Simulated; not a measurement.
# GdB2Ru3, r2SCAN: a self-consistent calculation at fixed positions

Program: an electronic-structure code (development build), plane waves with its own PAW datasets. The cell is a known structure type with other elements put in, at an estimated volume. It was generated, and needn't be a real material.

## Input

Lengths are in Å, energies in eV and positions fractional. Keys for the starting density, mixing and convergence are left out.

```yaml
crystal:
  lattice:
    - [2.59740516, 4.49883403, 0.0]
    - [-2.59740516, 4.49883403, 0.0]
    - [0.0, 0.0, 3.11135671]
  atoms:
    - { symbol: Gd, position: [0.0, 0.0, 0.0] }
    - { symbol: B, position: [0.3333, 0.3334, 0.0] }
    - { symbol: B, position: [0.6666, 0.6667, 0.0] }
    - { symbol: Ru, position: [0.5, 0.5, 0.5] }
    - { symbol: Ru, position: [0.5, 0.0, 0.5] }
    - { symbol: Ru, position: [0.0, 0.5, 0.5] }
kpoints:
  mp_grid: { grid: [4, 4, 6], shift: [0.0, 0.0, 0.0] }
magnetization:
  spin_polarized: false
scf:
  occupations: { method: fermi_dirac, width: 0.0745 }
  lower_state_search: standard
hamiltonian:
  pseudopotentials: { kind: paw }
  xc: r2scan
basis:
  ecutwfc: 500
```

## Result

- Free energy: -27325.4112 eV per cell, -4554.2352 eV per atom (its zero depends on the PAW datasets)
- Energy extrapolated to zero smearing: -27325.3582 eV per cell
- Valence electrons: 72
- k-points at the start of the run: 52 (the crystal's symmetry wasn't imposed)
- Spin: not polarised

Electrons near each atom are the smooth valence density's integral over a sphere (radii in Å: Gd 1.40, B 1.15, Ru 1.40). The spheres may overlap, only waves up to 11 Å⁻¹ are summed, and the values aren't ionic charges.

| Atom | Electrons |
|---|---|
| Gd 1 | 16.05 |
| B 2 | 3.31 |
| B 3 | 3.31 |
| Ru 4 | 15.81 |
| Ru 5 | 15.81 |
| Ru 6 | 15.81 |

Long-wave Fourier components of the smooth valence density, as its integral over the cell times exp(-iG·r), in electrons:

| h k l | d, Å | Re | Im |
|---|---|---|---|
| 0 1 0 | 4.499 | -0.98 | 0.00 |
| 1 0 0 | 4.499 | -0.98 | 0.00 |
| 1 1 0 | 4.499 | -0.98 | 0.00 |
| 0 0 1 | 3.111 | -16.2 | 0.00 |
| 1 -1 0 | 2.597 | 2.78 | 0.00 |
| 1 2 0 | 2.597 | 2.78 | 0.00 |
| 2 1 0 | 2.597 | 2.78 | 0.00 |
| 0 1 1 | 2.559 | 16.2 | 0.00 |
| 0 1 -1 | 2.559 | 16.2 | 0.00 |
| 1 0 1 | 2.559 | 16.2 | 0.00 |
| 1 0 -1 | 2.559 | 16.2 | 0.00 |
| 1 1 1 | 2.559 | 16.2 | 0.00 |
| 1 1 -1 | 2.559 | 16.2 | 0.00 |
| 0 2 0 | 2.249 | 27.6 | 0.00 |

This state isn't known to be the ground state.
